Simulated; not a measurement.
# BaGeP2O8, revPBE: a self-consistent calculation at fixed positions

Program: an electronic-structure code (development build), plane waves with its own PAW datasets. The cell is a known structure type with other elements put in, at an estimated volume. It was generated, and needn't be a real material.

## Input

Lengths are in Å, energies in eV and positions fractional. Keys for the starting density, mixing and convergence are left out.

```yaml
crystal:
  lattice:
    - [4.095812, 2.615655, 0.0]
    - [4.095812, -2.615655, 0.0]
    - [0.62601, 0.0, -7.847365]
  atoms:
    - { symbol: Ba, position: [0.0, 0.0, 0.0] }
    - { symbol: Ge, position: [0.0, 0.0, 0.5] }
    - { symbol: P, position: [0.62946, 0.62946, 0.70768] }
    - { symbol: P, position: [0.37054, 0.37054, 0.29232] }
    - { symbol: O, position: [0.761, 0.281, 0.6888] }
    - { symbol: O, position: [0.719, 0.239, 0.3112] }
    - { symbol: O, position: [0.239, 0.719, 0.3112] }
    - { symbol: O, position: [0.281, 0.761, 0.6888] }
    - { symbol: O, position: [0.7602, 0.7602, 0.5592] }
    - { symbol: O, position: [0.2398, 0.2398, 0.4408] }
    - { symbol: O, position: [0.6872, 0.6872, 0.8838] }
    - { symbol: O, position: [0.3128, 0.3128, 0.1162] }
kpoints:
  mp_grid: { grid: [4, 4, 3], shift: [0.0, 0.0, 0.0] }
magnetization:
  spin_polarized: false
scf:
  occupations: { method: fermi_dirac }
  lower_state_search: "off"
hamiltonian:
  pseudopotentials: { kind: paw }
  xc: revpbe
basis:
  ecutwfc: 420
```

## Result

- Free energy: -16328.4837 eV per cell, -1360.7070 eV per atom (its zero depends on the PAW datasets)
- Energy extrapolated to zero smearing: -16328.4837 eV per cell
- Valence electrons: 82
- k-points at the start of the run: 17
- Spin: not polarised

Electrons near each atom are the smooth valence density's integral over a sphere (radii in Å: Ba 1.40, Ge 1.40, P 1.39, O 0.95). The spheres may overlap, only waves up to 11 Å⁻¹ are summed, and the values aren't ionic charges.

| Atom | Electrons |
|---|---|
| Ba 1 | 7.34 |
| Ge 2 | 13.24 |
| P 3 | 9.94 |
| P 4 | 9.94 |
| O 5 | 5.90 |
| O 6 | 5.90 |
| O 7 | 5.90 |
| O 8 | 5.90 |
| O 9 | 5.93 |
| O 10 | 5.93 |
| O 11 | 5.91 |
| O 12 | 5.91 |

Long-wave Fourier components of the smooth valence density, as its integral over the cell times exp(-iG·r), in electrons:

| h k l | d, Å | Re | Im |
|---|---|---|---|
| 0 0 1 | 7.847 | -17.7 | 0.00 |
| 0 1 0 | 4.405 | 8.29 | 0.00 |
| 1 0 0 | 4.405 | 8.29 | 0.00 |
| 1 1 0 | 4.083 | 18.1 | 0.00 |
| 0 0 2 | 3.924 | 5.51 | 0.00 |
| 0 1 1 | 3.913 | -21.4 | 0.00 |
| 1 0 1 | 3.913 | -21.4 | 0.00 |
| 0 1 -1 | 3.773 | 5.47 | 0.00 |
| 1 0 -1 | 3.773 | 5.47 | 0.00 |
| 1 1 1 | 3.746 | 4.72 | 0.00 |
| 1 1 -1 | 3.510 | -21.6 | 0.00 |
| 0 1 2 | 2.994 | 14.3 | 0.00 |
| 1 0 2 | 2.994 | 14.3 | 0.00 |
| 1 1 2 | 2.949 | -4.34 | 0.00 |

This state isn't known to be the ground state.
